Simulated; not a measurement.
# Y2Mn2P2F2, a composed functional: a self-consistent calculation at fixed positions

Program: an electronic-structure code (development build), plane waves with its own PAW datasets. The cell is a known structure type with other elements put in, then strained and with its atoms displaced. It was generated, and needn't be a real material.

## Input

Lengths are in Å, energies in eV and positions fractional. Keys for the starting density, mixing and convergence are left out.

```yaml
crystal:
  lattice:
    - [3.950083, 0.011674, -0.010652]
    - [0.011674, 3.707447, -0.016702]
    - [-0.023664, -0.037102, 8.83136]
  atoms:
    - { symbol: "Y", position: [0.505596, 0.974823, 0.156896] }
    - { symbol: "Y", position: [0.003011, 0.464206, 0.847055] }
    - { symbol: Mn, position: [0.989316, 0.975895, 0.510932] }
    - { symbol: Mn, position: [0.470015, 0.508051, 0.510173] }
    - { symbol: P, position: [0.02926, 0.459202, 0.343013] }
    - { symbol: P, position: [0.525869, 0.992051, 0.660223] }
    - { symbol: F, position: [0.011085, 0.984725, 0.001725] }
    - { symbol: F, position: [0.522638, 0.508062, 0.985559] }
kpoints:
  mp_grid: { grid: [5, 5, 2], shift: [0.0, 0.5, 0.5] }
magnetization:
  spin_polarized: false
scf:
  occupations: { method: fermi_dirac }
  lower_state_search: "off"
hamiltonian:
  pseudopotentials: { kind: paw }
  xc:
    exchange: { pbe: { weight: 1.0, kappa: 1.122, mu: 0.2272 } }
    correlation: pbesol
basis:
  ecutwfc: 420
```

## Result

- Free energy: -18701.1731 eV per cell, -2337.6466 eV per atom (its zero depends on the PAW datasets)
- Energy extrapolated to zero smearing: -18701.0212 eV per cell
- Valence electrons: 76
- k-points at the start of the run: 25
- Spin: not polarised

Electrons near each atom are the smooth valence density's integral over a sphere (radii in Å: Y 1.40, Mn 1.40, P 1.39, F 0.96). The spheres may overlap, only waves up to 11 Å⁻¹ are summed, and the values aren't ionic charges.

| Atom | Electrons |
|---|---|
| Y 1 | 8.80 |
| Y 2 | 8.84 |
| Mn 3 | 14.79 |
| Mn 4 | 14.85 |
| P 5 | 4.73 |
| P 6 | 4.92 |
| F 7 | 6.78 |
| F 8 | 6.78 |

Long-wave Fourier components of the smooth valence density, as its integral over the cell times exp(-iG·r), in electrons:

| h k l | d, Å | Re | Im |
|---|---|---|---|
| 0 0 1 | 8.831 | -8.95 | 2.36 |
| 0 0 2 | 4.415 | 28.9 | -2.15 |
| 1 0 0 | 3.950 | 0.20 | -0.95 |
| 0 1 0 | 3.707 | 0.01 | 2.26 |
| 1 0 -1 | 3.613 | 0.45 | -3.80 |
| 1 0 1 | 3.599 | -0.46 | 7.62 |
| 0 1 -1 | 3.429 | -1.10 | 4.96 |
| 0 1 1 | 3.408 | 1.15 | -7.76 |
| 1 0 -2 | 2.952 | 0.08 | -12.3 |
| 0 0 3 | 2.944 | -16.2 | 5.67 |
| 1 0 2 | 2.936 | 1.06 | 10.4 |
| 0 1 -2 | 2.852 | -2.78 | 15.9 |
| 0 1 2 | 2.827 | 2.04 | -9.67 |
| 1 1 0 | 2.711 | 17.5 | 1.15 |

This state isn't known to be the ground state.
